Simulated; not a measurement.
# O6Br2Cu2Re4, PBE +U: a self-consistent calculation at fixed positions

Program: an electronic-structure code (development build), plane waves with its own PAW datasets. The cell is a known structure type with other elements put in, at an estimated volume. It was generated, and needn't be a real material.

## Input

Lengths are in Å, energies in eV and positions fractional. Keys for the starting density, mixing and convergence are left out.

```yaml
crystal:
  lattice:
    - [3.53989219, 0.0, 0.0]
    - [0.0, 3.53989219, 0.0]
    - [0.0, 0.0, 13.64516076]
  atoms:
    - { symbol: O, position: [0.75, 0.25, 0.21771] }
    - { symbol: O, position: [0.25, 0.75, 0.21771] }
    - { symbol: O, position: [0.25, 0.75, 0.78229] }
    - { symbol: O, position: [0.75, 0.25, 0.78229] }
    - { symbol: Br, position: [0.75, 0.75, 0.4158] }
    - { symbol: Br, position: [0.25, 0.25, 0.5842] }
    - { symbol: Cu, position: [0.75, 0.75, 0.19566], spin: 1.0 }
    - { symbol: Cu, position: [0.25, 0.25, 0.80434], spin: -1.0 }
    - { symbol: Re, position: [0.25, 0.25, 0.3252], spin: 2.0 }
    - { symbol: Re, position: [0.75, 0.75, 0.6748], spin: -2.0 }
    - { symbol: O, position: [0.75, 0.75, 0.0707] }
    - { symbol: O, position: [0.25, 0.25, 0.9293] }
    - { symbol: Re, position: [0.25, 0.25, 0.091], spin: 2.0 }
    - { symbol: Re, position: [0.75, 0.75, 0.909], spin: -2.0 }
kpoints:
  mp_grid: { grid: [5, 5, 2], shift: [0.5, 0.5, 0.0] }
magnetization:
  spin_polarized: true
scf:
  occupations: { method: fermi_dirac }
hamiltonian:
  pseudopotentials: { kind: paw }
  xc: pbe
  hubbard:
    projectors: all-electron-ortho-atomic
    sites: [{ species: Cu, l: d, u: 7.77, j: 0.51 }]
basis:
  ecutwfc: 420
```

## Result

- Free energy: -65662.0931 eV per cell, -4690.1495 eV per atom (its zero depends on the PAW datasets)
- Energy extrapolated to zero smearing: -65661.9312 eV per cell
- Valence electrons: 148
- k-points at the start of the run: 12
- Spin: collinear
- Total spin moment of the cell: about 0.0 μB

Electrons near each atom are the smooth valence density's integral over a sphere (radii in Å: O 0.95, Br 1.40, Cu 1.40, Re 1.40). The spheres may overlap, only waves up to 11 Å⁻¹ are summed, and the values aren't ionic charges. The spin moments are the program's own, from other spheres that don't overlap.

| Atom | Electrons | Spin moment, μB |
|---|---|---|
| O 1 | 5.76 | -0.01 |
| O 2 | 5.76 | -0.01 |
| O 3 | 5.76 | 0.01 |
| O 4 | 5.76 | 0.01 |
| Br 5 | 6.17 | -0.03 |
| Br 6 | 6.17 | 0.03 |
| Cu 7 | 21.50 | 0.02 |
| Cu 8 | 21.50 | -0.02 |
| Re 9 | 13.34 | -1.30 |
| Re 10 | 13.34 | 1.30 |
| O 11 | 5.70 | 0.05 |
| O 12 | 5.70 | -0.05 |
| Re 13 | 13.12 | 1.97 |
| Re 14 | 13.12 | -1.97 |

Long-wave Fourier components of the smooth valence density, as its integral over the cell times exp(-iG·r), in electrons:

| h k l | d, Å | Re | Im |
|---|---|---|---|
| 0 0 1 | 13.645 | 27.6 | 0.00 |
| 0 0 2 | 6.823 | -40.2 | 0.00 |
| 0 0 3 | 4.548 | -18.9 | 0.00 |
| 0 1 1 | 3.426 | 10.1 | 0.00 |
| 0 1 -1 | 3.426 | -10.1 | 0.00 |
| 1 0 1 | 3.426 | 10.1 | 0.00 |
| 1 0 -1 | 3.426 | -10.1 | 0.00 |
| 0 0 4 | 3.411 | -4.06 | 0.00 |
| 0 1 2 | 3.142 | 18.9 | 0.00 |
| 0 1 -2 | 3.142 | -18.9 | 0.00 |
| 1 0 2 | 3.142 | 18.9 | 0.00 |
| 1 0 -2 | 3.142 | -18.9 | 0.00 |
| 0 1 3 | 2.793 | -14.3 | 0.00 |
| 0 1 -3 | 2.793 | 14.3 | 0.00 |

This state isn't known to be the ground state.
